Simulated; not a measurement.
# Os6V8, r2SCAN: a self-consistent calculation at fixed positions

Program: an electronic-structure code (development build), plane waves with its own PAW datasets. The cell is a known structure type with other elements put in, at an estimated volume. It was generated, and needn't be a real material.

## Input

Lengths are in Å, energies in eV and positions fractional. Keys for the starting density, mixing and convergence are left out.

```yaml
crystal:
  lattice:
    - [0.0, 3.163155, 0.0]
    - [6.398051, -1.581577, 0.0]
    - [1.571238, 0.0, -8.460311]
  atoms:
    - { symbol: Os, position: [0.06945, 0.1389, 0.73377] }
    - { symbol: Os, position: [0.93055, 0.8611, 0.26623] }
    - { symbol: V, position: [0.0, 0.0, 0.0] }
    - { symbol: Os, position: [0.82122, 0.64244, 0.65173] }
    - { symbol: Os, position: [0.17878, 0.35756, 0.34827] }
    - { symbol: V, position: [0.0, 0.0, 0.5] }
    - { symbol: V, position: [0.4382, 0.8764, 0.72691] }
    - { symbol: V, position: [0.5618, 0.1236, 0.27309] }
    - { symbol: V, position: [0.22512, 0.45024, 0.82253] }
    - { symbol: V, position: [0.77488, 0.54976, 0.17747] }
    - { symbol: Os, position: [0.35916, 0.71832, 0.98957] }
    - { symbol: Os, position: [0.64084, 0.28168, 0.01043] }
    - { symbol: V, position: [0.65796, 0.31592, 0.5556] }
    - { symbol: V, position: [0.34204, 0.68408, 0.4444] }
kpoints:
  mp_grid: { grid: [6, 3, 2], shift: [0.5, 0.5, 0.0] }
magnetization:
  spin_polarized: false
scf:
  occupations: { method: gaussian, width: 0.0136 }
  lower_state_search: "off"
hamiltonian:
  pseudopotentials: { kind: paw }
  xc: r2scan
basis:
  ecutwfc: 500
```

## Result

- Free energy: -91710.5675 eV per cell, -6550.7548 eV per atom (its zero depends on the PAW datasets)
- Energy extrapolated to zero smearing: -91710.5664 eV per cell
- Valence electrons: 200
- k-points at the start of the run: 18
- Spin: not polarised

Electrons near each atom are the smooth valence density's integral over a sphere (radii in Å: Os 1.40, V 1.40). The spheres may overlap, only waves up to 11 Å⁻¹ are summed, and the values aren't ionic charges.

| Atom | Electrons |
|---|---|
| Os 1 | 15.90 |
| Os 2 | 15.90 |
| V 3 | 13.42 |
| Os 4 | 15.87 |
| Os 5 | 15.87 |
| V 6 | 13.48 |
| V 7 | 13.67 |
| V 8 | 13.67 |
| V 9 | 13.56 |
| V 10 | 13.56 |
| Os 11 | 15.46 |
| Os 12 | 15.46 |
| V 13 | 13.39 |
| V 14 | 13.39 |

Long-wave Fourier components of the smooth valence density, as its integral over the cell times exp(-iG·r), in electrons:

| h k l | d, Å | Re | Im |
|---|---|---|---|
| 0 0 1 | 8.460 | -6.33 | 0.00 |
| 0 1 0 | 6.290 | 3.36 | 0.00 |
| 0 1 1 | 5.557 | -1.34 | 0.00 |
| 0 1 -1 | 4.657 | 0.03 | 0.00 |
| 0 0 2 | 4.230 | -3.53 | 0.00 |
| 0 1 2 | 3.851 | 4.99 | 0.00 |
| 0 1 -2 | 3.247 | -8.07 | 0.00 |
| 0 2 0 | 3.145 | -5.14 | 0.00 |
| 0 2 1 | 3.141 | 6.08 | 0.00 |
| 1 0 0 | 3.068 | 7.80 | 0.00 |
| 1 -1 0 | 3.068 | 7.79 | 0.00 |
| 1 0 1 | 2.926 | 5.78 | 0.00 |
| 1 -1 -1 | 2.926 | 5.78 | 0.00 |
| 1 0 -1 | 2.844 | -16.5 | 0.00 |

This state isn't known to be the ground state.
